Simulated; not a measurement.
# Pr2Sn2P2, PBE: a self-consistent calculation at fixed positions

Program: an electronic-structure code (development build), plane waves with its own PAW datasets. The cell is a known structure type with other elements put in, then strained and with its atoms displaced. It was generated, and needn't be a real material.

## Input

Lengths are in Å, energies in eV and positions fractional. Keys for the starting density, mixing and convergence are left out.

```yaml
crystal:
  lattice:
    - [4.178584, 0.037954, 0.025638]
    - [0.037954, 4.209752, 0.010798]
    - [0.052403, 0.022071, 8.580503]
  atoms:
    - { symbol: Pr, position: [0.230977, 0.254337, 0.647475] }
    - { symbol: Pr, position: [0.778331, 0.774768, 0.309052] }
    - { symbol: Sn, position: [0.204717, 0.294116, 0.045544] }
    - { symbol: Sn, position: [0.80741, 0.733155, 0.9404] }
    - { symbol: P, position: [0.303522, 0.251703, 0.336866] }
    - { symbol: P, position: [0.714842, 0.728635, 0.662101] }
kpoints:
  mp_grid: { grid: [4, 4, 2], shift: [0.0, 0.0, 0.0] }
magnetization:
  spin_polarized: false
scf:
  occupations: { method: fermi_dirac }
  lower_state_search: "off"
hamiltonian:
  pseudopotentials: { kind: paw }
  xc: pbe
basis:
  ecutwfc: 420
```

## Result

- Free energy: -27432.4583 eV per cell, -4572.0764 eV per atom (its zero depends on the PAW datasets)
- Energy extrapolated to zero smearing: -27432.0110 eV per cell
- Valence electrons: 64
- k-points at the start of the run: 20
- Spin: not polarised

Electrons near each atom are the smooth valence density's integral over a sphere (radii in Å: Pr 1.40, Sn 1.40, P 1.39). The spheres may overlap, only waves up to 11 Å⁻¹ are summed, and the values aren't ionic charges.

| Atom | Electrons |
|---|---|
| Pr 1 | 10.45 |
| Pr 2 | 10.43 |
| Sn 3 | 12.36 |
| Sn 4 | 12.40 |
| P 5 | 4.64 |
| P 6 | 4.62 |

Long-wave Fourier components of the smooth valence density, as its integral over the cell times exp(-iG·r), in electrons:

| h k l | d, Å | Re | Im |
|---|---|---|---|
| 0 0 1 | 8.580 | 8.65 | -0.47 |
| 0 0 2 | 4.290 | 5.26 | -0.95 |
| 0 1 0 | 4.209 | -3.31 | 0.20 |
| 1 0 0 | 4.178 | 7.19 | -0.23 |
| 0 1 1 | 3.786 | -1.61 | 0.68 |
| 1 0 1 | 3.774 | 7.83 | 1.46 |
| 0 1 -1 | 3.772 | -5.49 | 2.98 |
| 1 0 -1 | 3.738 | 3.27 | 1.02 |
| 0 1 2 | 3.012 | -18.6 | -1.61 |
| 1 0 2 | 3.011 | -11.7 | -3.02 |
| 0 1 -2 | 2.997 | 12.5 | -4.74 |
| 1 1 0 | 2.992 | -30.1 | 3.28 |
| 1 0 -2 | 2.975 | 18.7 | -4.05 |
| 1 -1 0 | 2.939 | 27.9 | 0.93 |

This state isn't known to be the ground state.
